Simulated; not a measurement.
# Br4Sn2S8, PBE: a self-consistent calculation at fixed positions

Program: an electronic-structure code (development build), plane waves with its own PAW datasets. The cell is a known structure type with other elements put in, at an estimated volume. It was generated, and needn't be a real material.

## Input

Lengths are in Å, energies in eV and positions fractional. Keys for the starting density, mixing and convergence are left out.

```yaml
crystal:
  lattice:
    - [6.760708, 0.0, 0.0]
    - [0.0, 6.792257, 0.0]
    - [-2.593067, 0.0, 7.891516]
  atoms:
    - { symbol: Br, position: [0.7681, 0.25, 0.5681] }
    - { symbol: Br, position: [0.2319, 0.75, 0.4319] }
    - { symbol: Br, position: [0.7182, 0.25, 0.0516] }
    - { symbol: Br, position: [0.2818, 0.75, 0.9484] }
    - { symbol: Sn, position: [0.2738, 0.75, 0.2008] }
    - { symbol: Sn, position: [0.7262, 0.25, 0.7992] }
    - { symbol: S, position: [0.0996, 0.25, 0.9245] }
    - { symbol: S, position: [0.9004, 0.75, 0.0755] }
    - { symbol: S, position: [0.4949, 0.9961, 0.261] }
    - { symbol: S, position: [0.5051, 0.4961, 0.739] }
    - { symbol: S, position: [0.5051, 0.0039, 0.739] }
    - { symbol: S, position: [0.4949, 0.5039, 0.261] }
    - { symbol: S, position: [0.0789, 0.25, 0.3734] }
    - { symbol: S, position: [0.9211, 0.75, 0.6266] }
kpoints:
  mp_grid: { grid: [3, 3, 3], shift: [0.0, 0.5, 0.5] }
magnetization:
  spin_polarized: false
scf:
  occupations: { method: cold, width: 0.0316 }
  lower_state_search: "off"
hamiltonian:
  pseudopotentials: { kind: paw }
  xc: pbe
basis:
  ecutwfc: 420
```

## Result

- Free energy: -30372.7484 eV per cell, -2169.4820 eV per atom (its zero depends on the PAW datasets)
- Energy extrapolated to zero smearing: -30372.7470 eV per cell
- Valence electrons: 104
- k-points at the start of the run: 10
- Spin: not polarised

Electrons near each atom are the smooth valence density's integral over a sphere (radii in Å: Br 1.40, Sn 1.40, S 1.32). The spheres may overlap, only waves up to 11 Å⁻¹ are summed, and the values aren't ionic charges.

| Atom | Electrons |
|---|---|
| Br 1 | 6.49 |
| Br 2 | 6.49 |
| Br 3 | 6.30 |
| Br 4 | 6.30 |
| Sn 5 | 13.68 |
| Sn 6 | 13.68 |
| S 7 | 5.06 |
| S 8 | 5.06 |
| S 9 | 5.23 |
| S 10 | 5.23 |
| S 11 | 5.23 |
| S 12 | 5.23 |
| S 13 | 4.77 |
| S 14 | 4.77 |

Long-wave Fourier components of the smooth valence density, as its integral over the cell times exp(-iG·r), in electrons:

| h k l | d, Å | Re | Im |
|---|---|---|---|
| 0 0 1 | 7.891 | 8.72 | 0.00 |
| 1 0 0 | 6.423 | -7.60 | 0.00 |
| 1 0 -1 | 5.978 | 22.7 | 0.00 |
| 0 1 1 | 5.148 | 20.6 | 0.00 |
| 0 1 -1 | 5.148 | -20.6 | 0.00 |
| 1 1 0 | 4.667 | 30.8 | 0.00 |
| 1 -1 0 | 4.667 | -30.8 | 0.00 |
| 1 1 -1 | 4.488 | 9.43 | 0.00 |
| 1 -1 -1 | 4.488 | -9.43 | 0.00 |
| 1 0 1 | 4.359 | -23.1 | 0.00 |
| 1 0 -2 | 3.958 | 12.8 | 0.00 |
| 0 0 2 | 3.946 | -14.5 | 0.00 |
| 1 1 1 | 3.669 | 0.61 | 0.00 |
| 1 -1 1 | 3.669 | -0.61 | 0.00 |

This state isn't known to be the ground state.
